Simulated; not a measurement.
# Ir2LiO6Ag3, PBE: a self-consistent calculation at fixed positions

Program: an electronic-structure code (development build), plane waves with its own PAW datasets. The cell is a known structure type with other elements put in, at an estimated volume. It was generated, and needn't be a real material.

## Input

Lengths are in Å, energies in eV and positions fractional. Keys for the starting density, mixing and convergence are left out.

```yaml
crystal:
  lattice:
    - [2.58641, 4.471913, 0.0]
    - [2.58641, -4.471913, 0.0]
    - [1.749924, 0.0, -6.218897]
  atoms:
    - { symbol: Ir, position: [0.3337, 0.6663, 0.0] }
    - { symbol: Ir, position: [0.6663, 0.3337, 0.0] }
    - { symbol: Li, position: [0.0, 0.0, 0.0] }
    - { symbol: O, position: [0.39, 0.39, 0.848] }
    - { symbol: O, position: [0.61, 0.61, 0.152] }
    - { symbol: O, position: [0.7214, 0.0746, 0.836] }
    - { symbol: O, position: [0.9254, 0.2786, 0.164] }
    - { symbol: O, position: [0.2786, 0.9254, 0.164] }
    - { symbol: O, position: [0.0746, 0.7214, 0.836] }
    - { symbol: Ag, position: [0.8234, 0.1766, 0.5] }
    - { symbol: Ag, position: [0.1766, 0.8234, 0.5] }
    - { symbol: Ag, position: [0.5, 0.5, 0.5] }
kpoints:
  mp_grid: { grid: [4, 4, 3], shift: [0.5, 0.5, 0.5] }
magnetization:
  spin_polarized: false
scf:
  occupations: { method: fermi_dirac, width: 0.0414 }
  lower_state_search: "off"
hamiltonian:
  pseudopotentials: { kind: paw }
  xc: pbe
total_charge: -1
basis:
  ecutwfc: 420
```

## Result

- Free energy: -50230.4759 eV per cell, -4185.8730 eV per atom (its zero depends on the PAW datasets)
- Energy extrapolated to zero smearing: -50230.4509 eV per cell
- Valence electrons: 131
- k-points at the start of the run: 16
- Spin: not polarised

Electrons near each atom are the smooth valence density's integral over a sphere (radii in Å: Ir 1.40, Li 1.40, O 0.95, Ag 1.40). The spheres may overlap, only waves up to 11 Å⁻¹ are summed, and the values aren't ionic charges.

| Atom | Electrons |
|---|---|
| Ir 1 | 16.96 |
| Ir 2 | 16.96 |
| Li 3 | 3.86 |
| O 4 | 5.80 |
| O 5 | 5.80 |
| O 6 | 5.78 |
| O 7 | 5.78 |
| O 8 | 5.78 |
| O 9 | 5.78 |
| Ag 10 | 18.22 |
| Ag 11 | 18.22 |
| Ag 12 | 18.14 |

Long-wave Fourier components of the smooth valence density, as its integral over the cell times exp(-iG·r), in electrons:

| h k l | d, Å | Re | Im |
|---|---|---|---|
| 0 0 1 | 6.219 | -1.11 | 0.00 |
| 1 -1 0 | 4.472 | -15.9 | 0.00 |
| 0 1 0 | 4.351 | -12.9 | 0.00 |
| 1 0 0 | 4.351 | -12.9 | 0.00 |
| 0 1 1 | 4.042 | -8.58 | 0.00 |
| 1 0 1 | 4.042 | -8.58 | 0.00 |
| 1 -1 1 | 3.631 | -6.73 | 0.00 |
| 1 -1 -1 | 3.631 | -6.73 | 0.00 |
| 0 1 -1 | 3.224 | -8.40 | 0.00 |
| 1 0 -1 | 3.224 | -8.40 | 0.00 |
| 0 0 2 | 3.109 | 49.6 | 0.00 |
| 0 1 2 | 2.872 | -8.51 | 0.00 |
| 1 0 2 | 2.872 | -8.51 | 0.00 |
| 1 1 1 | 2.563 | -30.9 | 0.00 |

This state isn't known to be the ground state.
